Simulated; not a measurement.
# CsF3V, LDA: a self-consistent calculation at fixed positions

Program: an electronic-structure code (development build), plane waves with its own PAW datasets. The cell is a known structure type with other elements put in, then strained and with its atoms displaced. It was generated, and needn't be a real material.

## Input

Lengths are in Å, energies in eV and positions fractional. Keys for the starting density, mixing and convergence are left out.

```yaml
crystal:
  lattice:
    - [4.325453, 0.134577, -0.058143]
    - [0.134577, 4.298048, -0.046599]
    - [-0.058143, -0.046599, 4.164224]
  atoms:
    - { symbol: Cs, position: [0.001075, 0.994831, 0.001135] }
    - { symbol: F, position: [0.499615, 0.496577, 0.999253] }
    - { symbol: F, position: [0.002082, 0.497234, 0.501089] }
    - { symbol: F, position: [0.515825, 0.996286, 0.503366] }
    - { symbol: V, position: [0.489596, 0.503198, 0.496769] }
kpoints:
  mp_grid: { grid: [4, 4, 4], shift: [0.0, 0.0, 0.5] }
magnetization:
  spin_polarized: false
scf:
  occupations: { method: fermi_dirac }
  lower_state_search: "off"
hamiltonian:
  pseudopotentials: { kind: paw }
  xc: lda
basis:
  ecutwfc: 420
```

## Result

- Free energy: -10749.8207 eV per cell, -2149.9641 eV per atom (its zero depends on the PAW datasets)
- Energy extrapolated to zero smearing: -10749.7014 eV per cell
- Valence electrons: 43
- k-points at the start of the run: 32
- Spin: not polarised

Electrons near each atom are the smooth valence density's integral over a sphere (radii in Å: Cs 1.40, F 0.96, V 1.40). The spheres may overlap, only waves up to 11 Å⁻¹ are summed, and the values aren't ionic charges.

| Atom | Electrons |
|---|---|
| Cs 1 | 6.72 |
| F 2 | 6.68 |
| F 3 | 6.67 |
| F 4 | 6.67 |
| V 5 | 12.10 |

Long-wave Fourier components of the smooth valence density, as its integral over the cell times exp(-iG·r), in electrons:

| h k l | d, Å | Re | Im |
|---|---|---|---|
| 1 0 0 | 4.318 | -11.2 | -0.18 |
| 0 1 0 | 4.291 | -11.2 | 0.27 |
| 0 0 1 | 4.162 | -11.2 | -0.04 |
| 1 1 0 | 3.143 | 6.26 | 1.01 |
| 1 0 -1 | 3.037 | 5.93 | 0.00 |
| 0 1 -1 | 3.019 | 5.90 | -0.43 |
| 1 0 1 | 2.958 | 5.64 | 0.09 |
| 0 1 1 | 2.957 | 5.71 | -0.02 |
| 1 -1 0 | 2.954 | 5.68 | 1.33 |
| 1 1 -1 | 2.551 | 9.40 | -0.24 |
| 1 1 1 | 2.467 | 9.04 | -0.79 |
| 1 -1 -1 | 2.413 | 8.80 | -1.23 |
| 1 -1 1 | 2.405 | 8.76 | -1.75 |
| 2 0 0 | 2.159 | 20.0 | -0.13 |

This state isn't known to be the ground state.
